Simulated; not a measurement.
# O4Er4F, r2SCAN: a self-consistent calculation at fixed positions

Program: an electronic-structure code (development build), plane waves with its own PAW datasets. The cell is a crystal's, with a point defect. It was generated, and needn't be a real material.

## Input

Lengths are in Å, energies in eV and positions fractional. Keys for the starting density, mixing and convergence are left out.

```yaml
crystal:
  lattice:
    - [3.292815, 3.225905, -3.19832]
    - [-3.294344, 3.274382, 3.245268]
    - [3.259133, 0.02271, 3.187348]
  atoms:
    - { symbol: O, position: [0.253787, 0.254427, 0.503983] }
    - { symbol: O, position: [0.740121, 0.725274, 0.490209] }
    - { symbol: O, position: [0.484382, 0.996918, 0.969716] }
    - { symbol: O, position: [0.982608, 0.483951, 0.983225] }
    - { symbol: Er, position: [0.01417, 0.994739, 0.015616] }
    - { symbol: Er, position: [0.478254, 0.484858, 0.015993] }
    - { symbol: Er, position: [0.750619, 0.218092, 0.472586] }
    - { symbol: Er, position: [0.243144, 0.744915, 0.50065] }
    - { symbol: F, position: [0.612699, 0.914362, 0.846197] }
kpoints:
  mp_grid: { grid: [4, 4, 4], shift: [0.0, 0.5, 0.5] }
magnetization:
  spin_polarized: false
scf:
  occupations: { method: fermi_dirac }
  lower_state_search: standard
hamiltonian:
  pseudopotentials: { kind: paw }
  xc: r2scan
basis:
  ecutwfc: 500
```

## Result

- Free energy: -51467.8984 eV per cell, -5718.6554 eV per atom (its zero depends on the PAW datasets)
- Energy extrapolated to zero smearing: -51467.2038 eV per cell
- Valence electrons: 119
- k-points at the start of the run: 32
- Spin: not polarised

Electrons near each atom are the smooth valence density's integral over a sphere (radii in Å: O 0.95, Er 1.40, F 0.96). The spheres may overlap, only waves up to 11 Å⁻¹ are summed, and the values aren't ionic charges.

| Atom | Electrons |
|---|---|
| O 1 | 5.55 |
| O 2 | 5.56 |
| O 3 | 6.66 |
| O 4 | 5.53 |
| Er 5 | 20.13 |
| Er 6 | 20.05 |
| Er 7 | 20.08 |
| Er 8 | 20.08 |
| F 9 | 7.58 |

Long-wave Fourier components of the smooth valence density, as its integral over the cell times exp(-iG·r), in electrons:

| h k l | d, Å | Re | Im |
|---|---|---|---|
| 0 1 0 | 5.338 | 7.40 | 1.92 |
| 1 0 0 | 5.284 | -4.02 | -0.03 |
| 1 -1 0 | 4.606 | -1.44 | 6.81 |
| 0 0 1 | 4.557 | 3.14 | -0.25 |
| 1 0 1 | 3.487 | -2.32 | -5.05 |
| 0 1 -1 | 3.474 | 5.49 | -4.10 |
| 0 1 1 | 3.458 | -3.95 | 3.48 |
| 1 0 -1 | 3.416 | -2.21 | 2.51 |
| 1 -1 1 | 3.276 | 37.3 | -4.68 |
| 1 1 0 | 3.250 | 36.7 | 5.41 |
| 1 -1 -1 | 3.204 | 44.2 | 2.15 |
| 1 -2 0 | 2.788 | -5.41 | 4.03 |
| 2 -1 0 | 2.765 | -5.74 | -9.37 |
| 0 2 0 | 2.669 | 3.15 | 1.49 |

This state isn't known to be the ground state.
